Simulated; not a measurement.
# C8Ca4, r2SCAN: a self-consistent calculation at fixed positions

Program: an electronic-structure code (development build), plane waves with its own PAW datasets. The cell is strained, with displaced atoms. It was generated, and needn't be a real material.

## Input

Lengths are in Å, energies in eV and positions fractional. Keys for the starting density, mixing and convergence are left out.

```yaml
crystal:
  lattice:
    - [4.33697803, 6.16518663, 0.00175194]
    - [4.31661771, -6.16580736, 0.02128045]
    - [0.16586226, 0.24953509, -3.96242685]
  atoms:
    - { symbol: C, position: [0.32348053, 0.06760307, 0.80181025] }
    - { symbol: C, position: [0.69338788, 0.93207642, 0.19266054] }
    - { symbol: Ca, position: [0.5095838, 0.24144916, 0.29709217] }
    - { symbol: Ca, position: [0.47916642, 0.76609535, 0.71416634] }
    - { symbol: Ca, position: [0.98042721, 0.76256145, 0.22190389] }
    - { symbol: Ca, position: [0.02273526, 0.2336922, 0.77295542] }
    - { symbol: C, position: [0.19136456, 0.94365876, 0.6665833] }
    - { symbol: C, position: [0.79977855, 0.05701079, 0.32367187] }
    - { symbol: C, position: [0.74569236, 0.42680907, 0.68723144] }
    - { symbol: C, position: [0.25058941, 0.5766649, 0.31967037] }
    - { symbol: C, position: [0.74618404, 0.57364105, 0.80903189] }
    - { symbol: C, position: [0.25016116, 0.42578419, 0.17871449] }
kpoints:
  mp_grid: { grid: [3, 3, 5], shift: [0.0, 0.0, 0.0] }
magnetization:
  spin_polarized: false
scf:
  occupations: { method: gaussian, width: 0.0404 }
  lower_state_search: "off"
hamiltonian:
  pseudopotentials: { kind: paw }
  xc: r2scan
basis:
  ecutwfc: 500
```

## Result

- Free energy: -9299.4369 eV per cell, -774.9531 eV per atom (its zero depends on the PAW datasets)
- Energy extrapolated to zero smearing: -9299.4369 eV per cell
- Valence electrons: 72
- k-points at the start of the run: 23
- Spin: not polarised

Electrons near each atom are the smooth valence density's integral over a sphere (radii in Å: C 1.06, Ca 1.40). The spheres may overlap, only waves up to 11 Å⁻¹ are summed, and the values aren't ionic charges.

| Atom | Electrons |
|---|---|
| C 1 | 4.26 |
| C 2 | 4.52 |
| Ca 3 | 8.38 |
| Ca 4 | 8.36 |
| Ca 5 | 8.34 |
| Ca 6 | 8.34 |
| C 7 | 4.25 |
| C 8 | 4.52 |
| C 9 | 4.38 |
| C 10 | 4.22 |
| C 11 | 4.38 |
| C 12 | 4.23 |

Long-wave Fourier components of the smooth valence density, as its integral over the cell times exp(-iG·r), in electrons:

| h k l | d, Å | Re | Im |
|---|---|---|---|
| 0 1 0 | 7.078 | 3.35 | 0.04 |
| 1 0 0 | 7.072 | -0.77 | -0.45 |
| 1 -1 0 | 6.153 | 0.97 | -0.27 |
| 1 1 0 | 4.324 | -0.78 | 0.32 |
| 0 0 1 | 3.962 | -2.23 | 0.25 |
| 1 -2 0 | 3.707 | 0.55 | 1.41 |
| 2 -1 0 | 3.705 | 7.52 | 0.73 |
| 1 0 1 | 3.563 | 5.36 | -0.12 |
| 0 2 0 | 3.539 | -10.8 | 0.23 |
| 2 0 0 | 3.536 | 5.15 | 0.53 |
| 0 1 -1 | 3.465 | -1.55 | 0.29 |
| 0 1 1 | 3.450 | -0.08 | 0.66 |
| 1 -1 1 | 3.434 | -1.38 | 0.17 |
| 1 0 -1 | 3.359 | 1.33 | 0.56 |

This state isn't known to be the ground state.
